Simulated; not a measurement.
# Ag2YIn, PBE: a self-consistent calculation at fixed positions

Program: an electronic-structure code (development build), plane waves with its own PAW datasets. The cell is strained, with displaced atoms. It was generated, and needn't be a real material.

## Input

Lengths are in Å, energies in eV and positions fractional. Keys for the starting density, mixing and convergence are left out.

```yaml
crystal:
  lattice:
    - [-0.017039, 3.48921, 3.443748]
    - [3.562711, -0.010237, 3.436947]
    - [3.549384, 3.469082, 0.00309]
  atoms:
    - { symbol: Ag, position: [0.249694, 0.271432, 0.242255] }
    - { symbol: Ag, position: [0.766402, 0.752125, 0.737301] }
    - { symbol: "Y", position: [0.526186, 0.557223, 0.470035] }
    - { symbol: In, position: [0.957332, 0.018997, 0.972072] }
kpoints:
  mp_grid: { grid: [5, 5, 5], shift: [0.5, 0.5, 0.0] }
magnetization:
  spin_polarized: false
scf:
  occupations: { method: cold, width: 0.0265 }
  lower_state_search: "off"
hamiltonian:
  pseudopotentials: { kind: paw }
  xc: pbe
basis:
  ecutwfc: 420
```

## Result

- Free energy: -24628.7773 eV per cell, -6157.1943 eV per atom (its zero depends on the PAW datasets)
- Energy extrapolated to zero smearing: -24628.7772 eV per cell
- Valence electrons: 62
- k-points at the start of the run: 63
- Spin: not polarised

Electrons near each atom are the smooth valence density's integral over a sphere (radii in Å: Ag 1.40, Y 1.40, In 1.40). The spheres may overlap, only waves up to 11 Å⁻¹ are summed, and the values aren't ionic charges.

| Atom | Electrons |
|---|---|
| Ag 1 | 18.13 |
| Ag 2 | 18.14 |
| Y 3 | 8.91 |
| In 4 | 11.51 |

Long-wave Fourier components of the smooth valence density, as the integral over the cell of the density times exp(-iG·r), in electrons:

| h k l | d, Å | Re | Im |
|---|---|---|---|
| 1 0 0 | 4.052 | 3.78 | 3.57 |
| 0 1 0 | 4.041 | 1.02 | 1.48 |
| 1 1 1 | 4.026 | 3.07 | 5.25 |
| 0 0 1 | 4.021 | 1.96 | 0.29 |
| 0 1 1 | 3.564 | -13.3 | -0.32 |
| 1 0 1 | 3.484 | -14.0 | 3.42 |
| 1 1 0 | 3.439 | -13.9 | 1.64 |
| 1 -1 0 | 2.502 | 31.3 | 3.66 |
| 1 1 2 | 2.481 | 30.9 | 2.46 |
| 1 0 -1 | 2.476 | 31.2 | -3.26 |
| 1 2 1 | 2.474 | 30.3 | -4.17 |
| 2 1 1 | 2.451 | 29.6 | -0.83 |
| 0 1 -1 | 2.444 | 30.1 | -6.73 |
| 1 -1 -1 | 2.144 | -0.52 | 1.16 |

This state isn't known to be the ground state.
